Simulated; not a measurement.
# Sn2Rb4Au7, r2SCAN: a self-consistent calculation at fixed positions

Program: an electronic-structure code (development build), plane waves with its own PAW datasets. The cell is strained, with displaced atoms. It was generated, and needn't be a real material.

## Input

Lengths are in Å, energies in eV and positions fractional. Keys for the starting density, mixing and convergence are left out.

```yaml
crystal:
  lattice:
    - [6.766012, 0.053734, -0.096772]
    - [-3.336471, 6.054413, 0.08122]
    - [-3.505468, 2.054282, 9.749411]
  atoms:
    - { symbol: Sn, position: [0.458896, 0.535153, 0.3542] }
    - { symbol: Sn, position: [0.571276, 0.441729, 0.656809] }
    - { symbol: Rb, position: [0.820551, 0.187547, 0.434989] }
    - { symbol: Rb, position: [0.189595, 0.823583, 0.563316] }
    - { symbol: Au, position: [0.992758, 0.002762, 0.002318] }
    - { symbol: Au, position: [0.792827, 0.226657, 0.778225] }
    - { symbol: Au, position: [0.776847, 0.81328, 0.760034] }
    - { symbol: Au, position: [0.195018, 0.207342, 0.767608] }
    - { symbol: Au, position: [0.219291, 0.804919, 0.221287] }
    - { symbol: Au, position: [0.807013, 0.797282, 0.222707] }
    - { symbol: Au, position: [0.210654, 0.193151, 0.225065] }
    - { symbol: Rb, position: [0.670804, 0.301799, 0.060809] }
    - { symbol: Rb, position: [0.318105, 0.670867, 0.959529] }
kpoints:
  mp_grid: { grid: [3, 3, 2], shift: [0.0, 0.0, 0.0] }
magnetization:
  spin_polarized: false
scf:
  occupations: { method: fermi_dirac }
  lower_state_search: "off"
hamiltonian:
  pseudopotentials: { kind: paw }
  xc: r2scan
basis:
  ecutwfc: 500
```

## Result

- Free energy: -117338.2616 eV per cell, -9026.0201 eV per atom (its zero depends on the PAW datasets)
- Energy extrapolated to zero smearing: -117338.2060 eV per cell
- Valence electrons: 197
- k-points at the start of the run: 10
- Spin: not polarised

Electrons near each atom are the smooth valence density's integral over a sphere (radii in Å: Sn 1.40, Rb 1.40, Au 1.40). The spheres may overlap, only waves up to 11 Å⁻¹ are summed, and the values aren't ionic charges.

| Atom | Electrons |
|---|---|
| Sn 1 | 12.29 |
| Sn 2 | 12.47 |
| Rb 3 | 7.45 |
| Rb 4 | 7.45 |
| Au 5 | 17.96 |
| Au 6 | 18.03 |
| Au 7 | 17.84 |
| Au 8 | 17.85 |
| Au 9 | 17.91 |
| Au 10 | 17.91 |
| Au 11 | 17.91 |
| Rb 12 | 7.46 |
| Rb 13 | 7.46 |

Long-wave Fourier components of the smooth valence density, as its integral over the cell times exp(-iG·r), in electrons:

| h k l | d, Å | Re | Im |
|---|---|---|---|
| 0 0 1 | 9.687 | 18.8 | -0.45 |
| 0 1 0 | 5.938 | 23.8 | -3.80 |
| 1 0 0 | 5.808 | 19.6 | 2.35 |
| 1 -1 -1 | 5.789 | 19.2 | 4.71 |
| 0 1 1 | 5.632 | 52.0 | -3.18 |
| 1 0 -1 | 5.545 | 52.7 | -1.25 |
| 1 -1 0 | 5.387 | 52.4 | -1.21 |
| 0 0 2 | 4.843 | -62.7 | -5.96 |
| 0 1 -1 | 4.637 | -5.53 | 2.62 |
| 1 -1 -2 | 4.636 | -4.73 | 4.97 |
| 1 0 1 | 4.560 | -8.10 | -0.95 |
| 0 1 2 | 4.225 | 3.16 | -2.08 |
| 1 0 -2 | 4.199 | 1.58 | -0.01 |
| 1 -1 1 | 4.069 | -1.56 | 0.60 |

This state isn't known to be the ground state.
